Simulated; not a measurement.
# Pt2F6, r2SCAN: a self-consistent calculation at fixed positions

Program: an electronic-structure code (development build), plane waves with its own PAW datasets. The cell is a known structure type with other elements put in, at an estimated volume. It was generated, and needn't be a real material.

## Input

Lengths are in Å, energies in eV and positions fractional. Keys for the starting density, mixing and convergence are left out.

```yaml
crystal:
  lattice:
    - [2.418994, -4.317655, 0.0]
    - [0.0, 2.83645, -4.055637]
    - [2.643794, 4.317655, 0.0]
  atoms:
    - { symbol: Pt, position: [0.237, 0.763, 0.711] }
    - { symbol: Pt, position: [0.763, 0.237, 0.289] }
    - { symbol: F, position: [0.43, 0.0, 0.0] }
    - { symbol: F, position: [0.0, 0.43, 0.0] }
    - { symbol: F, position: [0.57, 0.57, 0.0] }
    - { symbol: F, position: [0.07, 0.5, 0.5] }
    - { symbol: F, position: [0.5, 0.07, 0.5] }
    - { symbol: F, position: [0.93, 0.93, 0.5] }
kpoints:
  mp_grid: { grid: [5, 5, 4], shift: [0.5, 0.5, 0.5] }
magnetization:
  spin_polarized: false
scf:
  occupations: { method: fermi_dirac }
  lower_state_search: "off"
hamiltonian:
  pseudopotentials: { kind: paw }
  xc: r2scan
basis:
  ecutwfc: 500
```

## Result

- Free energy: -29913.3544 eV per cell, -3739.1693 eV per atom (its zero depends on the PAW datasets)
- Energy extrapolated to zero smearing: -29913.3150 eV per cell
- Valence electrons: 78
- k-points at the start of the run: 30
- Spin: not polarised

Electrons near each atom are the smooth valence density's integral over a sphere (radii in Å: Pt 1.40, F 0.96). The spheres may overlap, only waves up to 11 Å⁻¹ are summed, and the values aren't ionic charges.

| Atom | Electrons |
|---|---|
| Pt 1 | 19.57 |
| Pt 2 | 19.57 |
| F 3 | 6.91 |
| F 4 | 6.91 |
| F 5 | 6.92 |
| F 6 | 7.24 |
| F 7 | 7.24 |
| F 8 | 7.25 |

Long-wave Fourier components of the smooth valence density, as its integral over the cell times exp(-iG·r), in electrons:

| h k l | d, Å | Re | Im |
|---|---|---|---|
| 0 0 1 | 4.179 | -6.32 | 0.00 |
| 1 0 0 | 4.056 | 2.11 | 0.00 |
| 1 -1 -1 | 4.056 | 2.11 | 0.00 |
| 0 1 0 | 4.056 | 2.11 | 0.00 |
| 1 -1 0 | 3.538 | -33.5 | 0.00 |
| 1 0 -1 | 3.538 | -33.5 | 0.00 |
| 0 1 1 | 3.538 | -33.5 | 0.00 |
| 0 1 -1 | 2.530 | 9.16 | 0.00 |
| 1 0 1 | 2.530 | 9.16 | 0.00 |
| 1 -1 -2 | 2.530 | 9.17 | 0.00 |
| 2 -1 -1 | 2.475 | 6.34 | -0.02 |
| 1 1 0 | 2.475 | 6.35 | 0.02 |
| 1 -2 -1 | 2.475 | 6.34 | 0.02 |
| 1 -1 1 | 2.164 | 5.96 | 0.00 |

This state isn't known to be the ground state.
